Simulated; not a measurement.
# Ru8Nd4, r2SCAN +U: a self-consistent calculation at fixed positions

Program: an electronic-structure code (development build), plane waves with its own PAW datasets. The cell matches entry 1537792 of the Crystallography Open Database, at 1.014 times its volume per atom.

## Input

Lengths are in Å, energies in eV and positions fractional. Keys for the starting density, mixing and convergence are left out.

```yaml
crystal:
  lattice:
    - [3.8246597, 7.64931941, 3.8246597]
    - [3.8246597, 0.0, 3.8246597]
    - [-3.8246597, 0.0, 3.8246597]
  atoms:
    - { symbol: Ru, position: [0.125, 0.625, 0.5], spin: 2.0 }
    - { symbol: Ru, position: [0.625, 0.625, 0.0], spin: 2.0 }
    - { symbol: Ru, position: [0.375, 0.625, 0.75], spin: 2.0 }
    - { symbol: Ru, position: [0.875, 0.625, 0.25], spin: 2.0 }
    - { symbol: Ru, position: [0.375, 0.625, 0.25], spin: 2.0 }
    - { symbol: Ru, position: [0.875, 0.625, 0.75], spin: 2.0 }
    - { symbol: Ru, position: [0.125, 0.125, 0.5], spin: 2.0 }
    - { symbol: Ru, position: [0.625, 0.125, 0.0], spin: 2.0 }
    - { symbol: Nd, position: [0.0, 0.0, 0.0], spin: 3.0 }
    - { symbol: Nd, position: [0.5, 0.0, 0.5], spin: 3.0 }
    - { symbol: Nd, position: [0.25, 0.25, 0.0], spin: 3.0 }
    - { symbol: Nd, position: [0.75, 0.25, 0.5], spin: 3.0 }
kpoints:
  mp_grid: { grid: [3, 4, 4], shift: [0.5, 0.5, 0.0] }
magnetization:
  spin_polarized: true
scf:
  occupations: { method: fermi_dirac }
hamiltonian:
  pseudopotentials: { kind: paw }
  xc: r2scan
  hubbard:
    projectors: all-electron-ortho-atomic
    sites:
      - { species: Nd, l: f, u: 5.43, j: 0.52 }
      - { species: Ru, l: d, u: 4.56, j: 0.77 }
basis:
  ecutwfc: 500
```

## Result

- Free energy: -76484.8541 eV per cell, -6373.7378 eV per atom (its zero depends on the PAW datasets)
- Energy extrapolated to zero smearing: -76484.7542 eV per cell
- Valence electrons: 184
- k-points at the start of the run: 24 (the crystal's symmetry wasn't imposed)
- Spin: collinear
- Total spin moment of the cell: about 1.6 μB

Electrons near each atom are the smooth valence density's integral over a sphere (radii in Å: Ru 1.40, Nd 1.40). The spheres may overlap, only waves up to 11 Å⁻¹ are summed, and the values aren't ionic charges. The spin moments are the program's own, from other spheres that don't overlap.

| Atom | Electrons | Spin moment, μB |
|---|---|---|
| Ru 1 | 15.23 | -1.61 |
| Ru 2 | 15.23 | -1.61 |
| Ru 3 | 15.25 | -1.50 |
| Ru 4 | 15.25 | -1.50 |
| Ru 5 | 15.25 | -1.50 |
| Ru 6 | 15.25 | -1.50 |
| Ru 7 | 15.26 | -1.45 |
| Ru 8 | 15.26 | -1.45 |
| Nd 9 | 11.61 | 3.34 |
| Nd 10 | 11.61 | 3.34 |
| Nd 11 | 11.61 | 3.34 |
| Nd 12 | 11.61 | 3.34 |

Long-wave Fourier components of the smooth valence density, as its integral over the cell times exp(-iG·r), in electrons:

| h k l | d, Å | Re | Im |
|---|---|---|---|
| 0 1 0 | 4.416 | -16.7 | 16.7 |
| 1 0 1 | 4.416 | -16.7 | 16.7 |
| 1 0 -1 | 4.416 | -16.7 | 16.7 |
| 2 1 0 | 4.416 | -16.7 | -16.7 |
| 2 0 0 | 3.825 | 0.00 | 0.07 |
| 1 1 -1 | 3.825 | 0.00 | 0.06 |
| 1 1 1 | 3.825 | 0.00 | 0.08 |
| 1 -1 1 | 2.704 | 22.3 | 0.00 |
| 1 -1 -1 | 2.704 | 22.3 | 0.00 |
| 3 1 1 | 2.704 | 22.3 | 0.00 |
| 3 1 -1 | 2.704 | 22.3 | 0.00 |
| 2 2 0 | 2.704 | 22.3 | 0.00 |
| 0 0 2 | 2.704 | 22.3 | 0.00 |
| 2 -1 0 | 2.306 | 29.0 | -29.0 |

This state isn't known to be the ground state. An open f shell has many self-consistent states, and a run often ends in a higher one.
